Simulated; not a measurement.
# CsHgN3O6, r2SCAN with spin-orbit coupling: a self-consistent calculation at fixed positions

Program: an electronic-structure code (development build), plane waves with its own PAW datasets. The cell is strained, with displaced atoms. It was generated, and needn't be a real material.

## Input

Lengths are in Å, energies in eV and positions fractional. Keys for the starting density, mixing and convergence are left out.

```yaml
crystal:
  lattice:
    - [5.62307, 0.121447, -0.069188]
    - [0.121447, 5.464974, -0.187429]
    - [-0.069188, -0.187429, 5.654416]
  atoms:
    - { symbol: Cs, position: [0.9821, 0.019592, 0.01707] }
    - { symbol: Hg, position: [0.470313, 0.500674, 0.525351] }
    - { symbol: "N", position: [0.00493, 0.51412, 0.504926] }
    - { symbol: "N", position: [0.509138, 0.026823, 0.496915] }
    - { symbol: "N", position: [0.503612, 0.503526, 0.979494] }
    - { symbol: O, position: [0.016468, 0.253122, 0.501869] }
    - { symbol: O, position: [0.006655, 0.73714, 0.491605] }
    - { symbol: O, position: [0.50285, 0.009028, 0.235102] }
    - { symbol: O, position: [0.507452, 0.005174, 0.749325] }
    - { symbol: O, position: [0.257426, 0.475077, 0.997432] }
    - { symbol: O, position: [0.763058, 0.496927, 0.015144] }
kpoints:
  mp_grid: { grid: [3, 4, 3], shift: [0.5, 0.0, 0.5] }
magnetization:
  noncollinear: true
  spin_orbit: true
scf:
  occupations: { method: cold, width: 0.0768 }
hamiltonian:
  pseudopotentials: { kind: paw_fr }
  xc: r2scan
basis:
  ecutwfc: 500
```

## Result

- Free energy: -24017.0657 eV per cell, -2183.3696 eV per atom (its zero depends on the PAW datasets)
- Energy extrapolated to zero smearing: -24017.0638 eV per cell
- Valence electrons: 80
- k-points at the start of the run: 19
- Spin: spinor wavefunctions, with every site's spin moment under 0.01 μB

Electrons near each atom are the smooth valence density's integral over a sphere (radii in Å: Cs 1.40, Hg 1.40, N 1.02, O 0.95). The spheres may overlap, only waves up to 11 Å⁻¹ are summed, and the values aren't ionic charges.

| Atom | Electrons |
|---|---|
| Cs 1 | 6.71 |
| Hg 2 | 18.47 |
| N 3 | 5.50 |
| N 4 | 4.85 |
| N 5 | 4.92 |
| O 6 | 5.52 |
| O 7 | 5.87 |
| O 8 | 5.48 |
| O 9 | 5.52 |
| O 10 | 5.57 |
| O 11 | 5.51 |

Long-wave Fourier components of the smooth valence density, as its integral over the cell times exp(-iG·r), in electrons:

| h k l | d, Å | Re | Im |
|---|---|---|---|
| 0 0 1 | 5.644 | -14.4 | 2.04 |
| 1 0 0 | 5.618 | -14.9 | -2.67 |
| 0 1 0 | 5.452 | -15.7 | -2.46 |
| 0 1 -1 | 4.059 | 6.92 | 2.27 |
| 1 0 -1 | 4.027 | 4.68 | 7.43 |
| 1 1 0 | 3.999 | 4.34 | 4.45 |
| 1 0 1 | 3.938 | 6.28 | 0.47 |
| 1 -1 0 | 3.832 | 5.76 | 3.09 |
| 0 1 1 | 3.797 | 6.52 | -3.99 |
| 1 1 -1 | 3.367 | 0.40 | -6.09 |
| 1 -1 1 | 3.218 | -0.98 | 1.08 |
| 1 1 1 | 3.167 | -0.96 | -1.60 |
| 1 -1 -1 | 3.125 | 1.60 | -3.31 |
| 0 0 2 | 2.822 | 30.4 | -4.65 |

A later search on this cell and these settings reached a state 129 meV per atom lower, so the state above isn't the ground state.
